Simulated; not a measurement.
# Sb2, r2SCAN: a self-consistent calculation at fixed positions

Program: an electronic-structure code (development build), plane waves with its own PAW datasets. The system is an isolated atom, molecule or cluster in a periodic box.

## Input

Lengths are in Å, energies in eV and positions fractional. Keys for the starting density, mixing and convergence are left out.

```yaml
crystal:
  lattice:
    - [12.005248, 0.0, 0.0]
    - [0.0, 12.164845, 0.0]
    - [0.0, 0.0, 12.189199]
  atoms:
    - { symbol: Sb, position: [0.19127, 0.44969, 0.454535] }
    - { symbol: Sb, position: [0.198807, 0.6651, 0.409798] }
kpoints:
  mp_grid: { grid: [1, 1, 1], shift: [0.0, 0.0, 0.0] }
magnetization:
  spin_polarized: false
scf:
  occupations: { method: methfessel_paxton, width: 0.041 }
  lower_state_search: "off"
hamiltonian:
  pseudopotentials: { kind: paw }
  xc: r2scan
basis:
  ecutwfc: 500
```

## Result

- Free energy: -12995.6428 eV per cell, -6497.8214 eV per atom (its zero depends on the PAW datasets)
- Energy extrapolated to zero smearing: -12995.6428 eV per cell
- Valence electrons: 30
- k-points at the start of the run: 1
- Spin: not polarised

Electrons near each atom are the smooth valence density's integral over a sphere (radii in Å: Sb 1.40). The spheres may overlap, only waves up to 11 Å⁻¹ are summed, and the values aren't ionic charges.

| Atom | Electrons |
|---|---|
| Sb 1 | 12.92 |
| Sb 2 | 12.92 |

Long-wave Fourier components of the smooth valence density, as its integral over the cell times exp(-iG·r), in electrons:

| h k l | d, Å | Re | Im |
|---|---|---|---|
| 0 0 1 | 12.189 | -26.0 | -11.8 |
| 0 1 0 | 12.165 | -21.1 | 7.94 |
| 1 0 0 | 12.005 | 9.73 | -27.0 |
| 0 1 1 | 8.610 | 23.8 | 1.56 |
| 0 1 -1 | 8.610 | 13.4 | -13.5 |
| 1 0 1 | 8.553 | -19.1 | 19.7 |
| 1 0 -1 | 8.553 | 2.20 | 27.2 |
| 1 1 0 | 8.545 | 0.32 | 21.2 |
| 1 -1 0 | 8.545 | -14.3 | 16.7 |
| 1 1 1 | 6.997 | 9.01 | -20.7 |
| 1 1 -1 | 6.997 | -7.61 | -16.1 |
| 1 -1 1 | 6.997 | 16.9 | -7.95 |
| 1 -1 -1 | 6.997 | 6.41 | -22.3 |
| 0 0 2 | 6.095 | 16.2 | 18.6 |

This state isn't known to be the ground state.
